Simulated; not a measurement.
# Pr2Si4, PBE +U: a self-consistent calculation at fixed positions

Program: an electronic-structure code (development build), plane waves with its own PAW datasets. The cell is a known structure type with other elements put in, at an estimated volume. It was generated, and needn't be a real material.

## Input

Lengths are in Å, energies in eV and positions fractional. Keys for the starting density, mixing and convergence are left out.

```yaml
crystal:
  lattice:
    - [0.0, 4.0173652, 0.0]
    - [4.0173652, 0.0, 0.0]
    - [2.0086826, 2.0086826, -6.95410706]
  atoms:
    - { symbol: Pr, position: [0.0, 0.0, 0.0] }
    - { symbol: Pr, position: [0.75, 0.25, 0.5] }
    - { symbol: Si, position: [0.417, 0.417, 0.166] }
    - { symbol: Si, position: [0.167, 0.667, 0.666] }
    - { symbol: Si, position: [0.333, 0.833, 0.334] }
    - { symbol: Si, position: [0.583, 0.583, 0.834] }
kpoints:
  mp_grid: { grid: [5, 5, 3], shift: [0.0, 0.0, 0.5] }
magnetization:
  spin_polarized: false
scf:
  occupations: { method: fermi_dirac }
hamiltonian:
  pseudopotentials: { kind: paw }
  xc: pbe
  hubbard:
    projectors: all-electron-ortho-atomic
    sites: [{ species: Pr, l: f, u_eff: 2.82 }]
basis:
  ecutwfc: 420
```

## Result

- Free energy: -16412.1843 eV per cell, -2735.3641 eV per atom (its zero depends on the PAW datasets)
- Energy extrapolated to zero smearing: -16412.1296 eV per cell
- Valence electrons: 42
- k-points at the start of the run: 24
- Spin: not polarised

Electrons near each atom are the smooth valence density's integral over a sphere (radii in Å: Pr 1.40, Si 1.40). The spheres may overlap, only waves up to 11 Å⁻¹ are summed, and the values aren't ionic charges.

| Atom | Electrons |
|---|---|
| Pr 1 | 10.54 |
| Pr 2 | 10.54 |
| Si 3 | 3.73 |
| Si 4 | 3.73 |
| Si 5 | 3.73 |
| Si 6 | 3.73 |

Eigenvalues of the Hubbard occupation matrices (for one spin):

- Pr 1 4f: 0.01 0.02 0.02 0.03 0.03 0.03 0.92
- Pr 2 4f: 0.01 0.02 0.02 0.03 0.03 0.03 0.92

Long-wave Fourier components of the smooth valence density, as its integral over the cell times exp(-iG·r), in electrons:

| h k l | d, Å | Re | Im |
|---|---|---|---|
| 0 1 0 | 3.860 | 4.31 | -4.31 |
| 0 1 1 | 3.860 | 4.31 | 4.31 |
| 1 0 0 | 3.860 | 4.31 | 4.31 |
| 1 0 1 | 3.860 | 4.31 | -4.31 |
| 0 0 2 | 3.477 | 10.4 | 0.00 |
| 0 1 2 | 3.036 | 5.62 | -5.62 |
| 0 1 -1 | 3.036 | 5.62 | 5.62 |
| 1 0 2 | 3.036 | 5.62 | 5.62 |
| 1 0 -1 | 3.036 | 5.62 | -5.62 |
| 1 1 0 | 2.630 | 10.3 | 0.00 |
| 1 1 2 | 2.630 | 10.3 | 0.00 |
| 1 -1 1 | 2.630 | 10.3 | 0.00 |
| 1 -1 -1 | 2.630 | 10.3 | 0.00 |
| 0 1 3 | 2.287 | 3.90 | 3.90 |

This state isn't known to be the ground state.
